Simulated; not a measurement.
# Si7Li4GaCa4, PBE: a self-consistent calculation at fixed positions

Program: an electronic-structure code (development build), plane waves with its own PAW datasets. The cell is a crystal's, with a point defect. It was generated, and needn't be a real material.

## Input

Lengths are in Å, energies in eV and positions fractional. Keys for the starting density, mixing and convergence are left out.

```yaml
crystal:
  lattice:
    - [7.943686, 0.514571, -0.055754]
    - [0.245034, 3.678257, 0.03382]
    - [-0.074688, 0.095141, 10.454043]
  atoms:
    - { symbol: Si, position: [0.226828, 0.302387, 0.430821] }
    - { symbol: Si, position: [0.319986, 0.842705, 0.940665] }
    - { symbol: Si, position: [0.748667, 0.277198, 0.10106] }
    - { symbol: Si, position: [0.765468, 0.758364, 0.565043] }
    - { symbol: Li, position: [0.987209, 0.199197, 0.63631] }
    - { symbol: Li, position: [0.484189, 0.767266, 0.138163] }
    - { symbol: Li, position: [0.475627, 0.256245, 0.852801] }
    - { symbol: Li, position: [0.016438, 0.724687, 0.398622] }
    - { symbol: Si, position: [0.642564, 0.241231, 0.676776] }
    - { symbol: Si, position: [0.868731, 0.782209, 0.184119] }
    - { symbol: Si, position: [0.182797, 0.349595, 0.822062] }
    - { symbol: Ga, position: [0.323979, 0.732254, 0.31035] }
    - { symbol: Ca, position: [0.13362, 0.173053, 0.157632] }
    - { symbol: Ca, position: [0.375253, 0.743823, 0.643807] }
    - { symbol: Ca, position: [0.642256, 0.231389, 0.367252] }
    - { symbol: Ca, position: [0.835523, 0.84916, 0.881506] }
kpoints:
  mp_grid: { grid: [3, 5, 2], shift: [0.5, 0.0, 0.5] }
magnetization:
  spin_polarized: false
scf:
  occupations: { method: fermi_dirac }
  lower_state_search: "off"
hamiltonian:
  pseudopotentials: { kind: paw }
  xc: pbe
basis:
  ecutwfc: 420
```

## Result

- Free energy: -16321.6065 eV per cell, -1020.1004 eV per atom (its zero depends on the PAW datasets)
- Energy extrapolated to zero smearing: -16321.5035 eV per cell
- Valence electrons: 93
- k-points at the start of the run: 15
- Spin: not polarised

Electrons near each atom are the smooth valence density's integral over a sphere (radii in Å: Si 1.40, Li 1.40, Ga 1.40, Ca 1.40). The spheres may overlap, only waves up to 11 Å⁻¹ are summed, and the values aren't ionic charges.

| Atom | Electrons |
|---|---|
| Si 1 | 3.45 |
| Si 2 | 3.34 |
| Si 3 | 3.60 |
| Si 4 | 3.42 |
| Li 5 | 2.76 |
| Li 6 | 3.02 |
| Li 7 | 3.35 |
| Li 8 | 3.14 |
| Si 9 | 3.53 |
| Si 10 | 3.66 |
| Si 11 | 3.32 |
| Ga 12 | 12.41 |
| Ca 13 | 8.68 |
| Ca 14 | 8.59 |
| Ca 15 | 8.54 |
| Ca 16 | 8.47 |

Long-wave Fourier components of the smooth valence density, as its integral over the cell times exp(-iG·r), in electrons:

| h k l | d, Å | Re | Im |
|---|---|---|---|
| 0 0 1 | 10.452 | -4.20 | -9.89 |
| 1 0 0 | 7.891 | -5.97 | -7.68 |
| 1 0 -1 | 6.347 | 16.7 | 3.62 |
| 1 0 1 | 6.250 | 0.97 | 2.78 |
| 0 0 2 | 5.226 | -12.9 | 5.78 |
| 1 0 -2 | 4.389 | 7.22 | 12.2 |
| 1 0 2 | 4.325 | 0.25 | 5.29 |
| 2 0 0 | 3.946 | -12.0 | 8.56 |
| 2 0 -1 | 3.711 | 9.34 | -3.91 |
| 2 0 1 | 3.672 | -8.75 | 5.91 |
| 0 1 0 | 3.654 | 6.17 | 7.93 |
| 1 1 0 | 3.495 | 11.9 | -1.48 |
| 0 0 3 | 3.484 | 6.06 | 5.49 |
| 0 1 1 | 3.471 | 3.77 | -1.90 |

This state isn't known to be the ground state.
